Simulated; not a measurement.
# Br8ReTl2Rb2, a composed functional: a self-consistent calculation at fixed positions

Program: an electronic-structure code (development build), plane waves with its own PAW datasets. The cell is a known structure type with other elements put in, then strained and with its atoms displaced. It was generated, and needn't be a real material.

## Input

Lengths are in Å, energies in eV and positions fractional. Keys for the starting density, mixing and convergence are left out.

```yaml
crystal:
  lattice:
    - [5.892618, 3.500969, -0.022555]
    - [5.971223, -3.63224, 0.003292]
    - [3.438631, -0.002706, -9.60082]
  atoms:
    - { symbol: Br, position: [0.911035, 0.919041, 0.693979] }
    - { symbol: Br, position: [0.086893, 0.087508, 0.305325] }
    - { symbol: Re, position: [0.996829, 0.998438, 0.001561] }
    - { symbol: Br, position: [0.348725, 0.346183, 0.498927] }
    - { symbol: Br, position: [0.654369, 0.662664, 0.499079] }
    - { symbol: Br, position: [0.89275, 0.373088, 0.869991] }
    - { symbol: Br, position: [0.623436, 0.107792, 0.130629] }
    - { symbol: Br, position: [0.092922, 0.633091, 0.130165] }
    - { symbol: Br, position: [0.370732, 0.899601, 0.864674] }
    - { symbol: Tl, position: [0.127587, 0.137099, 0.605673] }
    - { symbol: Tl, position: [0.868623, 0.877725, 0.392689] }
    - { symbol: Rb, position: [0.395944, 0.397579, 0.834818] }
    - { symbol: Rb, position: [0.601027, 0.603865, 0.167925] }
kpoints:
  mp_grid: { grid: [3, 3, 2], shift: [0.0, 0.0, 0.5] }
magnetization:
  spin_polarized: false
scf:
  occupations: { method: fermi_dirac }
  lower_state_search: "off"
hamiltonian:
  pseudopotentials: { kind: paw }
  xc: { exchange: r2scan, correlation: pbe }
basis:
  ecutwfc: 500
```

## Result

- Free energy: -62693.6017 eV per cell, -4822.5847 eV per atom (its zero depends on the PAW datasets)
- Energy extrapolated to zero smearing: -62693.3868 eV per cell
- Valence electrons: 115
- k-points at the start of the run: 9
- Spin: not polarised

Electrons near each atom are the smooth valence density's integral over a sphere (radii in Å: Br 1.40, Re 1.40, Tl 1.40, Rb 1.40). The spheres may overlap, only waves up to 11 Å⁻¹ are summed, and the values aren't ionic charges.

| Atom | Electrons |
|---|---|
| Br 1 | 6.20 |
| Br 2 | 6.22 |
| Re 3 | 13.71 |
| Br 4 | 6.20 |
| Br 5 | 6.20 |
| Br 6 | 6.24 |
| Br 7 | 6.28 |
| Br 8 | 6.27 |
| Br 9 | 6.25 |
| Tl 10 | 11.37 |
| Tl 11 | 11.38 |
| Rb 12 | 7.47 |
| Rb 13 | 7.47 |

Long-wave Fourier components of the smooth valence density, as its integral over the cell times exp(-iG·r), in electrons:

| h k l | d, Å | Re | Im |
|---|---|---|---|
| 0 0 1 | 9.595 | 3.46 | -0.25 |
| 0 1 0 | 6.074 | 21.0 | -0.60 |
| 1 0 0 | 5.947 | 20.4 | 0.71 |
| 1 1 1 | 5.743 | 24.3 | 0.12 |
| 0 1 1 | 5.603 | 11.4 | 0.08 |
| 1 1 0 | 5.580 | 13.3 | 0.48 |
| 1 0 1 | 5.539 | 11.8 | 0.11 |
| 0 0 2 | 4.798 | 10.5 | -0.01 |
| 0 1 -1 | 4.763 | -12.2 | 0.77 |
| 1 0 -1 | 4.679 | -11.5 | 0.32 |
| 1 1 2 | 4.461 | -1.64 | 1.22 |
| 1 1 -1 | 4.240 | 6.57 | 0.70 |
| 0 1 2 | 4.141 | 4.26 | -0.07 |
| 1 0 2 | 4.130 | 4.65 | -0.30 |

This state isn't known to be the ground state.
